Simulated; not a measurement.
# CsNO3, PBE: a self-consistent calculation at fixed positions

Program: an electronic-structure code (development build), plane waves with its own PAW datasets. The cell is a known structure type with other elements put in, at an estimated volume. It was generated, and needn't be a real material.

## Input

Lengths are in Å, energies in eV and positions fractional. Keys for the starting density, mixing and convergence are left out.

```yaml
crystal:
  lattice:
    - [3.94515, 0.0, 0.0]
    - [0.0, 3.94515, 0.0]
    - [0.0, 0.0, 3.94515]
  atoms:
    - { symbol: Cs, position: [0.0, 0.0, 0.0] }
    - { symbol: "N", position: [0.5, 0.5, 0.5] }
    - { symbol: O, position: [0.5, 0.5, 0.0] }
    - { symbol: O, position: [0.0, 0.5, 0.5] }
    - { symbol: O, position: [0.5, 0.0, 0.5] }
kpoints:
  mp_grid: { grid: [5, 5, 5], shift: [0.0, 0.0, 0.0] }
magnetization:
  spin_polarized: false
scf:
  occupations: { method: fermi_dirac }
  lower_state_search: "off"
hamiltonian:
  pseudopotentials: { kind: paw }
  xc: pbe
basis:
  ecutwfc: 420
```

## Result

- Free energy: -7743.5767 eV per cell, -1548.7153 eV per atom (its zero depends on the PAW datasets)
- Energy extrapolated to zero smearing: -7743.4595 eV per cell
- Valence electrons: 32
- k-points at the start of the run: 10
- Spin: not polarised

Electrons near each atom are the smooth valence density's integral over a sphere (radii in Å: Cs 1.40, N 1.02, O 0.95). The spheres may overlap, only waves up to 11 Å⁻¹ are summed, and the values aren't ionic charges.

| Atom | Electrons |
|---|---|
| Cs 1 | 6.73 |
| N 2 | 4.15 |
| O 3 | 5.31 |
| O 4 | 5.31 |
| O 5 | 5.31 |

Long-wave Fourier components of the smooth valence density, as the integral over the cell of the density times exp(-iG·r), in electrons:

| h k l | d, Å | Re | Im |
|---|---|---|---|
| 0 0 1 | 3.945 | -3.99 | 0.00 |
| 0 1 0 | 3.945 | -3.99 | 0.00 |
| 1 0 0 | 3.945 | -3.99 | 0.00 |
| 0 1 1 | 2.790 | 1.18 | 0.00 |
| 0 1 -1 | 2.790 | 1.18 | 0.00 |
| 1 0 1 | 2.790 | 1.18 | 0.00 |
| 1 0 -1 | 2.790 | 1.18 | 0.00 |
| 1 1 0 | 2.790 | 1.18 | 0.00 |
| 1 -1 0 | 2.790 | 1.18 | 0.00 |
| 1 1 1 | 2.278 | 9.25 | 0.00 |
| 1 1 -1 | 2.278 | 9.25 | 0.00 |
| 1 -1 1 | 2.278 | 9.25 | 0.00 |
| 1 -1 -1 | 2.278 | 9.25 | 0.00 |
| 0 0 2 | 1.973 | 10.9 | 0.00 |

This state isn't known to be the ground state.
